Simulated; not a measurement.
# VF3K, a composed functional: a self-consistent calculation at fixed positions

Program: an electronic-structure code (development build), plane waves with its own PAW datasets. The cell is strained, with displaced atoms. It was generated, and needn't be a real material.

## Input

Lengths are in Å, energies in eV and positions fractional. Keys for the starting density, mixing and convergence are left out.

```yaml
crystal:
  lattice:
    - [4.099015, 0.1034, -0.022928]
    - [0.1034, 4.341231, 0.005091]
    - [-0.022928, 0.005091, 4.207796]
  atoms:
    - { symbol: V, position: [0.466676, 0.478917, 0.485068], spin: 2.0 }
    - { symbol: F, position: [0.508967, 0.500883, 0.959238] }
    - { symbol: F, position: [0.0298, 0.528659, 0.516053] }
    - { symbol: F, position: [0.539698, 0.023611, 0.511198] }
    - { symbol: K, position: [0.928582, 0.01561, 0.983958] }
kpoints:
  mp_grid: { grid: [5, 4, 4], shift: [0, 0, 0] }
magnetization:
  spin_polarized: true
scf:
  occupations: { method: fermi_dirac }
hamiltonian:
  pseudopotentials: { kind: paw }
  xc: { exchange: pbesol, correlation: pbesol, exx: { coeff: 0.395 } }
basis:
  ecutwfc: 420
```

## Result

- Free energy: -6842.5454 eV per cell, -1368.5091 eV per atom (its zero depends on the PAW datasets)
- Energy extrapolated to zero smearing: -6842.5454 eV per cell
- Valence electrons: 43
- k-points at the start of the run: 42
- Spin: collinear
- Total spin moment of the cell: about 3.0 μB

Electrons near each atom are the smooth valence density's integral over a sphere (radii in Å: V 1.40, F 0.96, K 1.40). The spheres may overlap, only waves up to 11 Å⁻¹ are summed, and the values aren't ionic charges. The spin moments are the program's own, from other spheres that don't overlap.

| Atom | Electrons | Spin moment, μB |
|---|---|---|
| V 1 | 12.56 | 2.02 |
| F 2 | 6.78 | 0.02 |
| F 3 | 6.83 | 0.04 |
| F 4 | 6.78 | 0.02 |
| K 5 | 7.83 | 0.00 |

Long-wave Fourier components of the smooth valence density, as its integral over the cell times exp(-iG·r), in electrons:

| h k l | d, Å | Re | Im |
|---|---|---|---|
| 0 1 0 | 4.337 | -9.89 | -1.76 |
| 0 0 1 | 4.208 | -10.1 | 2.41 |
| 1 0 0 | 4.095 | -10.2 | 1.45 |
| 1 1 0 | 3.053 | 7.97 | 8.51 |
| 0 1 1 | 3.024 | 7.79 | 0.20 |
| 0 1 -1 | 3.016 | 7.99 | 0.79 |
| 1 0 -1 | 2.951 | 7.60 | 3.86 |
| 1 0 1 | 2.918 | 6.64 | 3.79 |
| 1 -1 0 | 2.907 | 6.96 | 3.49 |
| 1 1 -1 | 2.479 | 11.0 | -5.24 |
| 1 1 1 | 2.464 | 10.7 | -4.80 |
| 1 -1 -1 | 2.403 | 10.6 | 0.68 |
| 1 -1 1 | 2.381 | 10.2 | 0.79 |
| 0 2 0 | 2.169 | 22.2 | -1.86 |

This state isn't known to be the ground state.
